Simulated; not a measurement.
# CaTiO3, PBE0: a self-consistent calculation at fixed positions

Program: an electronic-structure code (development build), plane waves with its own PAW datasets. The cell matches entry 1567490 of the Crystallography Open Database, at 0.980 times its volume per atom.

## Input

Lengths are in Å, energies in eV and positions fractional. Keys for the starting density, mixing and convergence are left out.

```yaml
crystal:
  lattice:
    - [3.87011434, 0.0, 0.0]
    - [0.0, 3.87011434, 0.0]
    - [0.0, 0.0, 3.87011434]
  atoms:
    - { symbol: Ca, position: [0.0, 0.0, 0.0] }
    - { symbol: Ti, position: [0.5, 0.5, 0.5] }
    - { symbol: O, position: [0.0, 0.5, 0.5] }
    - { symbol: O, position: [0.5, 0.0, 0.5] }
    - { symbol: O, position: [0.5, 0.5, 0.0] }
kpoints:
  mp_grid: { grid: [2, 2, 2], shift: [0, 0, 0] }
magnetization:
  spin_polarized: false
scf:
  occupations: { method: fermi_dirac }
hamiltonian:
  pseudopotentials: { kind: paw }
  xc: pbe0
basis:
  ecutwfc: 420
```

## Result

The hybrid ran on the mesh above. Its free energy and density were then corrected to a 5×5×5 mesh, by adding the change that a PBE run showed between the two meshes.

- Free energy: -6027.5826 eV per cell, -1205.5165 eV per atom (its zero depends on the PAW datasets)
- Valence electrons: 40
- k-points at the start of the run: 4
- Spin: not polarised

Electrons near each atom are the smooth valence density's integral over a sphere (radii in Å: Ca 1.40, Ti 1.40, O 0.95). The spheres may overlap, only waves up to 11 Å⁻¹ are summed, and the values aren't ionic charges.

| Atom | Electrons |
|---|---|
| Ca 1 | 8.31 |
| Ti 2 | 12.14 |
| O 3 | 5.79 |
| O 4 | 5.79 |
| O 5 | 5.79 |

Long-wave Fourier components of the smooth valence density, as its integral over the cell times exp(-iG·r), in electrons:

| h k l | d, Å | Re | Im |
|---|---|---|---|
| 0 0 1 | 3.870 | -6.89 | 0.00 |
| 0 1 0 | 3.870 | -6.89 | 0.00 |
| 1 0 0 | 3.870 | -6.89 | 0.00 |
| 0 1 1 | 2.737 | 7.43 | 0.00 |
| 0 1 -1 | 2.737 | 7.43 | 0.00 |
| 1 0 1 | 2.737 | 7.43 | 0.00 |
| 1 0 -1 | 2.737 | 7.43 | 0.00 |
| 1 1 0 | 2.737 | 7.43 | 0.00 |
| 1 -1 0 | 2.737 | 7.43 | 0.00 |
| 1 1 1 | 2.234 | 9.33 | 0.00 |
| 1 1 -1 | 2.234 | 9.33 | 0.00 |
| 1 -1 1 | 2.234 | 9.33 | 0.00 |
| 1 -1 -1 | 2.234 | 9.33 | 0.00 |
| 0 0 2 | 1.935 | 16.6 | 0.00 |

This state isn't known to be the ground state.
